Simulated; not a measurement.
# Br8Ta2, a composed functional: a self-consistent calculation at fixed positions

Program: an electronic-structure code (development build), plane waves with its own PAW datasets. The cell is a known structure type with other elements put in, at an estimated volume. It was generated, and needn't be a real material.

## Input

Lengths are in Å, energies in eV and positions fractional. Keys for the starting density, mixing and convergence are left out.

```yaml
crystal:
  lattice:
    - [0.0, 7.255771, 0.0]
    - [6.371156, -3.627885, 0.0]
    - [-0.587991, 3.627885, -6.529787]
  atoms:
    - { symbol: Br, position: [0.1871, 0.2105, 0.8363] }
    - { symbol: Br, position: [0.8129, 0.7895, 0.1637] }
    - { symbol: Br, position: [0.2871, 0.7597, 0.1855] }
    - { symbol: Br, position: [0.7129, 0.2403, 0.8145] }
    - { symbol: Br, position: [0.2792, 0.7443, 0.6983] }
    - { symbol: Br, position: [0.2332, 0.2557, 0.3017] }
    - { symbol: Br, position: [0.7208, 0.2557, 0.3017] }
    - { symbol: Br, position: [0.7668, 0.7443, 0.6983] }
    - { symbol: Ta, position: [0.27974, 0.0, 0.0] }
    - { symbol: Ta, position: [0.72026, 0.0, 0.0] }
kpoints:
  mp_grid: { grid: [3, 3, 3], shift: [0.0, 0.0, 0.5] }
magnetization:
  spin_polarized: false
scf:
  occupations: { method: cold, width: 0.2925 }
  lower_state_search: "off"
hamiltonian:
  pseudopotentials: { kind: paw }
  xc: { exchange: b88, correlation: pbe }
basis:
  ecutwfc: 420
```

## Result

- Free energy: -42305.0777 eV per cell, -4230.5078 eV per atom (its zero depends on the PAW datasets)
- Energy extrapolated to zero smearing: -42305.0777 eV per cell
- Valence electrons: 82
- k-points at the start of the run: 10
- Spin: not polarised

Electrons near each atom are the smooth valence density's integral over a sphere (radii in Å: Br 1.40, Ta 1.40). The spheres may overlap, only waves up to 11 Å⁻¹ are summed, and the values aren't ionic charges.

| Atom | Electrons |
|---|---|
| Br 1 | 6.11 |
| Br 2 | 6.11 |
| Br 3 | 6.15 |
| Br 4 | 6.15 |
| Br 5 | 6.13 |
| Br 6 | 6.13 |
| Br 7 | 6.13 |
| Br 8 | 6.13 |
| Ta 9 | 11.10 |
| Ta 10 | 11.10 |

Long-wave Fourier components of the smooth valence density, as its integral over the cell times exp(-iG·r), in electrons:

| h k l | d, Å | Re | Im |
|---|---|---|---|
| 0 0 1 | 6.530 | 24.9 | 0.00 |
| 0 1 0 | 6.346 | 24.3 | 0.00 |
| 1 0 0 | 5.775 | -3.04 | 0.00 |
| 1 -1 1 | 5.775 | -3.04 | 0.00 |
| 1 0 1 | 5.577 | -3.53 | 0.00 |
| 1 -1 0 | 5.577 | -3.53 | 0.00 |
| 0 1 -1 | 4.769 | 22.2 | 0.00 |
| 0 1 1 | 4.359 | 17.7 | 0.00 |
| 1 0 -1 | 3.658 | -1.14 | 0.00 |
| 1 -1 2 | 3.658 | -1.14 | 0.00 |
| 2 -1 1 | 3.628 | -14.3 | 0.00 |
| 1 -2 1 | 3.592 | -1.87 | 0.00 |
| 1 1 0 | 3.592 | -1.87 | 0.00 |
| 1 0 2 | 3.509 | -1.71 | 0.00 |

This state isn't known to be the ground state.
